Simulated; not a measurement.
# Pd2F4, r2SCAN: a self-consistent calculation at fixed positions

Program: an electronic-structure code (development build), plane waves with its own PAW datasets. The cell matches entry 9009078 of the Crystallography Open Database, at 0.980 times its volume per atom.

## Input

Lengths are in Å, energies in eV and positions fractional. Keys for the starting density, mixing and convergence are left out.

```yaml
crystal:
  lattice:
    - [4.89702337, 0.0, 0.0]
    - [0.0, 4.89702337, 0.0]
    - [0.0, 0.0, 3.34379998]
  atoms:
    - { symbol: Pd, position: [0.0, 0.0, 0.0] }
    - { symbol: Pd, position: [0.5, 0.5, 0.5] }
    - { symbol: F, position: [0.302, 0.302, 0.0] }
    - { symbol: F, position: [0.198, 0.802, 0.5] }
    - { symbol: F, position: [0.698, 0.698, 0.0] }
    - { symbol: F, position: [0.802, 0.198, 0.5] }
kpoints:
  mp_grid: { grid: [4, 4, 5], shift: [0.5, 0.5, 0.0] }
magnetization:
  spin_polarized: false
scf:
  occupations: { method: fermi_dirac }
  lower_state_search: "off"
hamiltonian:
  pseudopotentials: { kind: paw }
  xc: r2scan
basis:
  ecutwfc: 500
```

## Result

- Free energy: -17206.3118 eV per cell, -2867.7186 eV per atom (its zero depends on the PAW datasets)
- Energy extrapolated to zero smearing: -17206.2390 eV per cell
- Valence electrons: 64
- k-points at the start of the run: 9
- Spin: not polarised

Electrons near each atom are the smooth valence density's integral over a sphere (radii in Å: Pd 1.40, F 0.96). The spheres may overlap, only waves up to 11 Å⁻¹ are summed, and the values aren't ionic charges.

| Atom | Electrons |
|---|---|
| Pd 1 | 17.09 |
| Pd 2 | 17.09 |
| F 3 | 6.70 |
| F 4 | 6.70 |
| F 5 | 6.70 |
| F 6 | 6.70 |

Long-wave Fourier components of the smooth valence density, as its integral over the cell times exp(-iG·r), in electrons:

| h k l | d, Å | Re | Im |
|---|---|---|---|
| 1 1 0 | 3.463 | 27.7 | 0.00 |
| 1 -1 0 | 3.463 | 27.7 | 0.00 |
| 0 1 1 | 2.761 | 15.0 | 0.00 |
| 0 1 -1 | 2.761 | 15.0 | 0.00 |
| 1 0 1 | 2.761 | 15.0 | 0.00 |
| 1 0 -1 | 2.761 | 15.0 | 0.00 |
| 0 2 0 | 2.449 | 4.15 | 0.00 |
| 2 0 0 | 2.449 | 4.15 | 0.00 |
| 1 1 1 | 2.405 | -16.9 | 0.00 |
| 1 1 -1 | 2.405 | -16.9 | 0.00 |
| 1 -1 1 | 2.405 | 16.9 | 0.00 |
| 1 -1 -1 | 2.405 | 16.9 | 0.00 |
| 1 2 0 | 2.190 | 10.1 | 0.00 |
| 1 -2 0 | 2.190 | -10.1 | 0.00 |

This state isn't known to be the ground state.
